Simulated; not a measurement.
# NiZnP2Yb, PBE: a self-consistent calculation at fixed positions

Program: an electronic-structure code (development build), plane waves with its own PAW datasets. The cell is a crystal's, with a point defect. It was generated, and needn't be a real material.

## Input

Lengths are in Å, energies in eV and positions fractional. Keys for the starting density, mixing and convergence are left out.

```yaml
crystal:
  lattice:
    - [1.940232, 3.351833, -0.024099]
    - [-1.979207, 3.374335, -0.037854]
    - [0.02299, -0.059783, 6.482164]
  atoms:
    - { symbol: Ni, position: [0.3054, 0.353657, 0.611784] }
    - { symbol: Zn, position: [0.727983, 0.660625, 0.346461] }
    - { symbol: P, position: [0.30381, 0.385615, 0.25888] }
    - { symbol: P, position: [0.676636, 0.668882, 0.752257] }
    - { symbol: Yb, position: [0.994125, 0.009475, 0.021365] }
kpoints:
  mp_grid: { grid: [5, 5, 3], shift: [0.0, 0.0, 0.5] }
magnetization:
  spin_polarized: false
scf:
  occupations: { method: cold, width: 0.0678 }
  lower_state_search: "off"
hamiltonian:
  pseudopotentials: { kind: paw }
  xc: pbe
basis:
  ecutwfc: 420
```

## Result

- Free energy: -24467.6961 eV per cell, -4893.5392 eV per atom (its zero depends on the PAW datasets)
- Energy extrapolated to zero smearing: -24467.6967 eV per cell
- Valence electrons: 64
- k-points at the start of the run: 38
- Spin: not polarised

Electrons near each atom are the smooth valence density's integral over a sphere (radii in Å: Ni 1.38, Zn 1.40, P 1.39, Yb 1.40). The spheres may overlap, only waves up to 11 Å⁻¹ are summed, and the values aren't ionic charges.

| Atom | Electrons |
|---|---|
| Ni 1 | 17.67 |
| Zn 2 | 11.77 |
| P 3 | 5.13 |
| P 4 | 4.60 |
| Yb 5 | 22.19 |

Long-wave Fourier components of the smooth valence density, as its integral over the cell times exp(-iG·r), in electrons:

| h k l | d, Å | Re | Im |
|---|---|---|---|
| 0 0 1 | 6.481 | 2.30 | -0.99 |
| 0 1 0 | 3.403 | 1.21 | -4.42 |
| 1 0 0 | 3.369 | 9.70 | -4.15 |
| 1 1 0 | 3.362 | 0.82 | 6.19 |
| 0 0 2 | 3.241 | 11.6 | -10.0 |
| 0 1 -1 | 3.032 | 15.3 | 6.68 |
| 1 1 -1 | 3.007 | 34.3 | -4.15 |
| 0 1 1 | 2.994 | 35.1 | 0.02 |
| 1 0 -1 | 2.994 | 8.52 | 10.2 |
| 1 0 1 | 2.986 | 32.2 | 1.31 |
| 1 1 1 | 2.963 | 16.6 | -8.05 |
| 0 1 -2 | 2.365 | 29.9 | -4.37 |
| 1 1 -2 | 2.355 | 1.03 | 5.47 |
| 1 0 -2 | 2.340 | 31.0 | -3.08 |

This state isn't known to be the ground state.
